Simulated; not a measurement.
# MgTb, PBE +U: a self-consistent calculation at fixed positions

Program: an electronic-structure code (development build), plane waves with its own PAW datasets. The cell is a known structure type with other elements put in, then strained and with its atoms displaced. It was generated, and needn't be a real material.

## Input

Lengths are in Å, energies in eV and positions fractional. Keys for the starting density, mixing and convergence are left out.

```yaml
crystal:
  lattice:
    - [3.446627, 0.075784, -0.002012]
    - [0.075784, 3.537728, 0.03723]
    - [-0.002012, 0.03723, 3.561451]
  atoms:
    - { symbol: Mg, position: [0.620321, 0.554315, 0.589862] }
    - { symbol: Tb, position: [0.893933, 0.056978, 0.046559] }
kpoints:
  mp_grid: { grid: [5, 5, 5], shift: [0.5, 0.0, 0.5] }
magnetization:
  spin_polarized: true
scf:
  occupations: { method: fermi_dirac, width: 0.0243 }
hamiltonian:
  pseudopotentials: { kind: paw }
  xc: pbe
  hubbard:
    projectors: all-electron-ortho-atomic
    sites: [{ species: Tb, l: f, u_eff: 5.0 }]
basis:
  ecutwfc: 420
```

## Result

- Free energy: -11865.3270 eV per cell, -5932.6635 eV per atom (its zero depends on the PAW datasets)
- Energy extrapolated to zero smearing: -11865.3258 eV per cell
- Valence electrons: 29
- k-points at the start of the run: 63
- Spin: collinear
- Total spin moment of the cell: about 6.5 μB

Electrons near each atom are the smooth valence density's integral over a sphere (radii in Å: Mg 1.40, Tb 1.40). The spheres may overlap, only waves up to 11 Å⁻¹ are summed, and the values aren't ionic charges. The spin moments are the program's own, from other spheres that don't overlap.

| Atom | Electrons | Spin moment, μB |
|---|---|---|
| Mg 1 | 9.36 | 0.01 |
| Tb 2 | 17.00 | 6.11 |

Eigenvalues of the Hubbard occupation matrices (spin up; spin down):

- Tb 2 4f: 1.00 1.00 1.00 1.00 1.00 1.00 1.00; 0.00 0.00 0.00 0.00 0.00 0.01 1.00

Long-wave Fourier components of the smooth valence density, as its integral over the cell times exp(-iG·r), in electrons:

| h k l | d, Å | Re | Im |
|---|---|---|---|
| 0 0 1 | 3.561 | 5.93 | 0.37 |
| 0 1 0 | 3.535 | 4.86 | -1.96 |
| 1 0 0 | 3.444 | 4.47 | 13.1 |
| 0 1 1 | 2.535 | 11.8 | -11.1 |
| 1 1 0 | 2.522 | 12.4 | -2.80 |
| 0 1 -1 | 2.483 | 15.9 | 0.81 |
| 1 0 -1 | 2.478 | 11.9 | 6.72 |
| 1 0 1 | 2.473 | 10.6 | -2.70 |
| 1 -1 0 | 2.415 | 10.7 | 5.52 |
| 1 1 1 | 2.071 | 8.48 | 5.89 |
| 1 1 -1 | 2.045 | 1.48 | 7.33 |
| 1 -1 -1 | 2.013 | -3.73 | 6.56 |
| 1 -1 1 | 1.984 | 2.44 | 9.71 |
| 0 0 2 | 1.780 | 7.61 | -8.33 |

This state isn't known to be the ground state. An open f shell has many self-consistent states, and a run often ends in a higher one.
